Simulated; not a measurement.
# DyCl2, PBE +U: a self-consistent calculation at fixed positions

Program: an electronic-structure code (development build), plane waves with its own PAW datasets. The cell is a known structure type with other elements put in, at an estimated volume. It was generated, and needn't be a real material.

## Input

Lengths are in Å, energies in eV and positions fractional. Keys for the starting density, mixing and convergence are left out.

```yaml
crystal:
  lattice:
    - [0.0, 3.33091637, 3.33091637]
    - [3.33091637, 0.0, 3.33091637]
    - [3.33091637, 3.33091637, 0.0]
  atoms:
    - { symbol: Dy, position: [0.0, 0.0, 0.0], spin: 4.0 }
    - { symbol: Cl, position: [0.25, 0.25, 0.25] }
    - { symbol: Cl, position: [0.75, 0.75, 0.75] }
kpoints:
  mp_grid: { grid: [5, 5, 5], shift: [0.0, 0.0, 0.0] }
magnetization:
  spin_polarized: true
scf:
  occupations: { method: fermi_dirac, width: 0.031 }
hamiltonian:
  pseudopotentials: { kind: paw }
  xc: pbe
  hubbard:
    projectors: all-electron-ortho-atomic
    sites: [{ species: Dy, l: f, u_eff: 5.66 }]
basis:
  ecutwfc: 420
```

## Result

- Free energy: -12770.5421 eV per cell, -4256.8474 eV per atom (its zero depends on the PAW datasets)
- Energy extrapolated to zero smearing: -12770.5421 eV per cell
- Valence electrons: 34
- k-points at the start of the run: 63 (the crystal's symmetry wasn't imposed)
- Spin: collinear
- Total spin moment of the cell: about 4.0 μB

Electrons near each atom are the smooth valence density's integral over a sphere (radii in Å: Dy 1.40, Cl 1.28). The spheres may overlap, only waves up to 11 Å⁻¹ are summed, and the values aren't ionic charges. The spin moments are the program's own, from other spheres that don't overlap.

| Atom | Electrons | Spin moment, μB |
|---|---|---|
| Dy 1 | 17.93 | 3.98 |
| Cl 2 | 6.30 | -0.01 |
| Cl 3 | 6.30 | -0.01 |

Eigenvalues of the Hubbard occupation matrices (spin up; spin down):

- Dy 1 4f: 1.00 1.00 1.00 1.00 1.00 1.00 1.00; 0.00 0.00 0.00 0.01 0.99 0.99 0.99

Long-wave Fourier components of the smooth valence density, as the integral over the cell of the density times exp(-iG·r), in electrons:

| h k l | d, Å | Re | Im |
|---|---|---|---|
| 0 0 1 | 3.846 | 14.8 | 0.00 |
| 0 1 0 | 3.846 | 14.8 | 0.00 |
| 1 0 0 | 3.846 | 14.8 | 0.00 |
| 1 1 1 | 3.846 | 14.8 | 0.00 |
| 0 1 1 | 3.331 | 5.56 | 0.00 |
| 1 0 1 | 3.331 | 5.56 | 0.00 |
| 1 1 0 | 3.331 | 5.56 | 0.00 |
| 0 1 -1 | 2.355 | 15.1 | 0.00 |
| 1 0 -1 | 2.355 | 15.1 | 0.00 |
| 1 1 2 | 2.355 | 15.1 | 0.00 |
| 1 2 1 | 2.355 | 15.1 | 0.00 |
| 1 -1 0 | 2.355 | 15.1 | 0.00 |
| 2 1 1 | 2.355 | 15.1 | 0.00 |
| 0 1 2 | 2.009 | 8.88 | 0.00 |

This state isn't known to be the ground state. An open f shell has many self-consistent states, and a run often ends in a higher one.
